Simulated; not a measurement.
# Dy2Cl4, PBE +U: a self-consistent calculation at fixed positions

Program: an electronic-structure code (development build), plane waves with its own PAW datasets. The cell is a known structure type with other elements put in, at an estimated volume. It was generated, and needn't be a real material.

## Input

Lengths are in Å, energies in eV and positions fractional. Keys for the starting density, mixing and convergence are left out.

```yaml
crystal:
  lattice:
    - [3.3037074, 3.3037074, 0.0]
    - [-3.3037074, 3.3037074, 0.0]
    - [0.0, 0.0, 6.6074148]
  atoms:
    - { symbol: Dy, position: [0.0, 0.0, 0.0], spin: 4.0 }
    - { symbol: Dy, position: [0.5, 0.5, 0.5], spin: -4.0 }
    - { symbol: Cl, position: [0.5, 0.0, 0.25] }
    - { symbol: Cl, position: [0.0, 0.5, 0.75] }
    - { symbol: Cl, position: [0.5, 0.0, 0.75] }
    - { symbol: Cl, position: [0.0, 0.5, 0.25] }
kpoints:
  mp_grid: { grid: [4, 4, 3], shift: [0.0, 0.0, 0.5] }
magnetization:
  spin_polarized: true
scf:
  occupations: { method: fermi_dirac }
hamiltonian:
  pseudopotentials: { kind: paw }
  xc: pbe
  hubbard:
    projectors: all-electron-ortho-atomic
    sites: [{ species: Dy, l: f, u_eff: 6.35 }]
basis:
  ecutwfc: 420
```

## Result

- Free energy: -25540.9279 eV per cell, -4256.8213 eV per atom (its zero depends on the PAW datasets)
- Energy extrapolated to zero smearing: -25540.9279 eV per cell
- Valence electrons: 68
- k-points at the start of the run: 26 (the crystal's symmetry wasn't imposed)
- Spin: collinear
- Total spin moment of the cell: about 0.0 μB

Electrons near each atom are the smooth valence density's integral over a sphere (radii in Å: Dy 1.40, Cl 1.28). The spheres may overlap, only waves up to 11 Å⁻¹ are summed, and the values aren't ionic charges. The spin moments are the program's own, from other spheres that don't overlap.

| Atom | Electrons | Spin moment, μB |
|---|---|---|
| Dy 1 | 17.95 | 3.98 |
| Dy 2 | 17.95 | -3.98 |
| Cl 3 | 6.31 | 0.00 |
| Cl 4 | 6.31 | 0.00 |
| Cl 5 | 6.31 | 0.00 |
| Cl 6 | 6.31 | 0.00 |

Long-wave Fourier components of the smooth valence density, as the integral over the cell of the density times exp(-iG·r), in electrons:

| h k l | d, Å | Re | Im |
|---|---|---|---|
| 0 1 1 | 3.815 | 29.5 | 0.00 |
| 0 1 -1 | 3.815 | 29.5 | 0.00 |
| 1 0 1 | 3.815 | 29.5 | 0.00 |
| 1 0 -1 | 3.815 | 29.5 | 0.00 |
| 0 0 2 | 3.304 | 11.1 | 0.00 |
| 1 1 0 | 3.304 | 11.1 | 0.00 |
| 1 -1 0 | 3.304 | 11.1 | 0.00 |
| 0 2 0 | 2.336 | 29.9 | 0.00 |
| 1 1 2 | 2.336 | 29.9 | 0.00 |
| 1 1 -2 | 2.336 | 29.9 | 0.00 |
| 1 -1 2 | 2.336 | 29.9 | 0.00 |
| 1 -1 -2 | 2.336 | 29.9 | 0.00 |
| 2 0 0 | 2.336 | 29.9 | 0.00 |
| 0 1 3 | 1.992 | 17.6 | 0.00 |

This state isn't known to be the ground state. An open f shell has many self-consistent states, and a run often ends in a higher one.
